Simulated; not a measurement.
# Na2As4Eu2K4, PBE: a self-consistent calculation at fixed positions

Program: an electronic-structure code (development build), plane waves with its own PAW datasets. The cell is a known structure type with other elements put in, then strained and with its atoms displaced. It was generated, and needn't be a real material.

## Input

Lengths are in Å, energies in eV and positions fractional. Keys for the starting density, mixing and convergence are left out.

```yaml
crystal:
  lattice:
    - [0.023158, -0.007032, 6.996665]
    - [7.011356, 0.006843, 0.023117]
    - [3.501825, 7.890381, -3.494699]
  atoms:
    - { symbol: Na, position: [0.232878, 0.004107, 0.981723] }
    - { symbol: Na, position: [0.740079, 0.027753, 0.979898] }
    - { symbol: As, position: [0.573105, 0.600163, 0.184164] }
    - { symbol: As, position: [0.39585, 0.379362, 0.785424] }
    - { symbol: As, position: [0.888237, 0.804415, 0.795194] }
    - { symbol: As, position: [0.149168, 0.186024, 0.205838] }
    - { symbol: Eu, position: [0.740887, 0.522027, 0.010668] }
    - { symbol: Eu, position: [0.231888, 0.485508, 0.999323] }
    - { symbol: K, position: [0.827352, 0.394221, 0.663276] }
    - { symbol: K, position: [0.153534, 0.585963, 0.351585] }
    - { symbol: K, position: [0.652645, 0.068836, 0.34763] }
    - { symbol: K, position: [0.331111, 0.935043, 0.633094] }
kpoints:
  mp_grid: { grid: [3, 3, 3], shift: [0.5, 0.0, 0.0] }
magnetization:
  spin_polarized: false
scf:
  occupations: { method: fermi_dirac }
  lower_state_search: "off"
hamiltonian:
  pseudopotentials: { kind: paw }
  xc: pbe
basis:
  ecutwfc: 420
```

## Result

- Free energy: -46074.9480 eV per cell, -3839.5790 eV per atom (its zero depends on the PAW datasets)
- Energy extrapolated to zero smearing: -46074.1924 eV per cell
- Valence electrons: 148
- k-points at the start of the run: 14
- Spin: not polarised

Electrons near each atom are the smooth valence density's integral over a sphere (radii in Å: Na 1.40, As 1.40, Eu 1.40, K 1.40). The spheres may overlap, only waves up to 11 Å⁻¹ are summed, and the values aren't ionic charges.

| Atom | Electrons |
|---|---|
| Na 1 | 8.30 |
| Na 2 | 8.29 |
| As 3 | 14.21 |
| As 4 | 14.01 |
| As 5 | 14.09 |
| As 6 | 14.15 |
| Eu 7 | 14.91 |
| Eu 8 | 14.98 |
| K 9 | 7.83 |
| K 10 | 7.83 |
| K 11 | 7.84 |
| K 12 | 7.83 |

Long-wave Fourier components of the smooth valence density, as its integral over the cell times exp(-iG·r), in electrons:

| h k l | d, Å | Re | Im |
|---|---|---|---|
| 0 0 1 | 7.883 | 45.2 | 1.74 |
| 0 1 1 | 6.411 | -23.8 | 2.50 |
| 0 1 0 | 6.402 | -22.5 | -2.97 |
| 1 0 -1 | 6.400 | 4.86 | -2.14 |
| 1 0 0 | 6.390 | -3.66 | -4.41 |
| 1 1 0 | 4.969 | -6.58 | 2.10 |
| 1 -1 -1 | 4.936 | 8.13 | 0.59 |
| 0 1 2 | 4.209 | -5.53 | 10.2 |
| 1 0 -2 | 4.206 | 3.45 | -3.38 |
| 1 1 -1 | 4.204 | 21.8 | -2.01 |
| 1 1 1 | 4.204 | -24.9 | -0.94 |
| 0 1 -1 | 4.201 | -9.65 | -1.81 |
| 1 0 1 | 4.198 | -5.16 | 3.98 |
| 1 -1 -2 | 4.189 | -23.3 | 7.79 |

This state isn't known to be the ground state.
